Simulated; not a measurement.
# Br4Cu4S4Hg4, revPBE: a self-consistent calculation at fixed positions

Program: an electronic-structure code (development build), plane waves with its own PAW datasets. The cell is a known structure type with other elements put in, at an estimated volume. It was generated, and needn't be a real material.

## Input

Lengths are in Å, energies in eV and positions fractional. Keys for the starting density, mixing and convergence are left out.

```yaml
crystal:
  lattice:
    - [10.074337, 0.0, 0.0]
    - [0.0, 4.258459, 0.0]
    - [0.0, 0.0, 9.141071]
  atoms:
    - { symbol: Br, position: [0.25, 0.0, 0.4623] }
    - { symbol: Br, position: [0.75, 0.0, 0.5377] }
    - { symbol: Cu, position: [0.0925, 0.0, 0.2163] }
    - { symbol: Cu, position: [0.4075, 0.0, 0.2163] }
    - { symbol: Cu, position: [0.5925, 0.0, 0.7837] }
    - { symbol: Cu, position: [0.9075, 0.0, 0.7837] }
    - { symbol: Br, position: [0.25, 0.0, 0.0188] }
    - { symbol: Br, position: [0.75, 0.0, 0.9812] }
    - { symbol: S, position: [0.0078, 0.5, 0.7659] }
    - { symbol: S, position: [0.4922, 0.5, 0.7659] }
    - { symbol: S, position: [0.5078, 0.5, 0.2341] }
    - { symbol: S, position: [0.9922, 0.5, 0.2341] }
    - { symbol: Hg, position: [0.25, 0.5, 0.78217] }
    - { symbol: Hg, position: [0.75, 0.5, 0.21783] }
    - { symbol: Hg, position: [0.0, 0.5, 0.5] }
    - { symbol: Hg, position: [0.5, 0.5, 0.5] }
kpoints:
  mp_grid: { grid: [2, 4, 2], shift: [0.5, 0.0, 0.0] }
magnetization:
  spin_polarized: false
scf:
  occupations: { method: fermi_dirac, width: 0.0661 }
  lower_state_search: "off"
hamiltonian:
  pseudopotentials: { kind: paw }
  xc: revpbe
basis:
  ecutwfc: 420
```

## Result

- Free energy: -96584.0718 eV per cell, -6036.5045 eV per atom (its zero depends on the PAW datasets)
- Energy extrapolated to zero smearing: -96584.0718 eV per cell
- Valence electrons: 208
- k-points at the start of the run: 6
- Spin: not polarised

Electrons near each atom are the smooth valence density's integral over a sphere (radii in Å: Br 1.40, Cu 1.40, S 1.32, Hg 1.40). The spheres may overlap, only waves up to 11 Å⁻¹ are summed, and the values aren't ionic charges.

| Atom | Electrons |
|---|---|
| Br 1 | 6.06 |
| Br 2 | 6.06 |
| Cu 3 | 18.47 |
| Cu 4 | 18.47 |
| Cu 5 | 18.47 |
| Cu 6 | 18.47 |
| Br 7 | 6.17 |
| Br 8 | 6.17 |
| S 9 | 5.38 |
| S 10 | 5.38 |
| S 11 | 5.38 |
| S 12 | 5.38 |
| Hg 13 | 18.57 |
| Hg 14 | 18.57 |
| Hg 15 | 18.54 |
| Hg 16 | 18.54 |

Long-wave Fourier components of the smooth valence density, as the integral over the cell of the density times exp(-iG·r), in electrons:

| h k l | d, Å | Re | Im |
|---|---|---|---|
| 0 0 1 | 9.141 | -12.2 | 0.00 |
| 1 0 1 | 6.770 | -6.37 | 0.00 |
| 1 0 -1 | 6.770 | 6.37 | 0.00 |
| 2 0 0 | 5.037 | 24.3 | 0.00 |
| 0 0 2 | 4.571 | -56.9 | 0.00 |
| 2 0 1 | 4.412 | -30.8 | 0.00 |
| 2 0 -1 | 4.412 | -30.8 | 0.00 |
| 0 1 0 | 4.258 | 5.93 | 0.00 |
| 1 0 2 | 4.162 | -0.59 | 0.00 |
| 1 0 -2 | 4.162 | 0.59 | 0.00 |
| 0 1 1 | 3.860 | 35.8 | 0.00 |
| 0 1 -1 | 3.860 | 35.8 | 0.00 |
| 1 1 1 | 3.605 | -64.8 | 0.00 |
| 1 1 -1 | 3.605 | 64.8 | 0.00 |

This state isn't known to be the ground state.
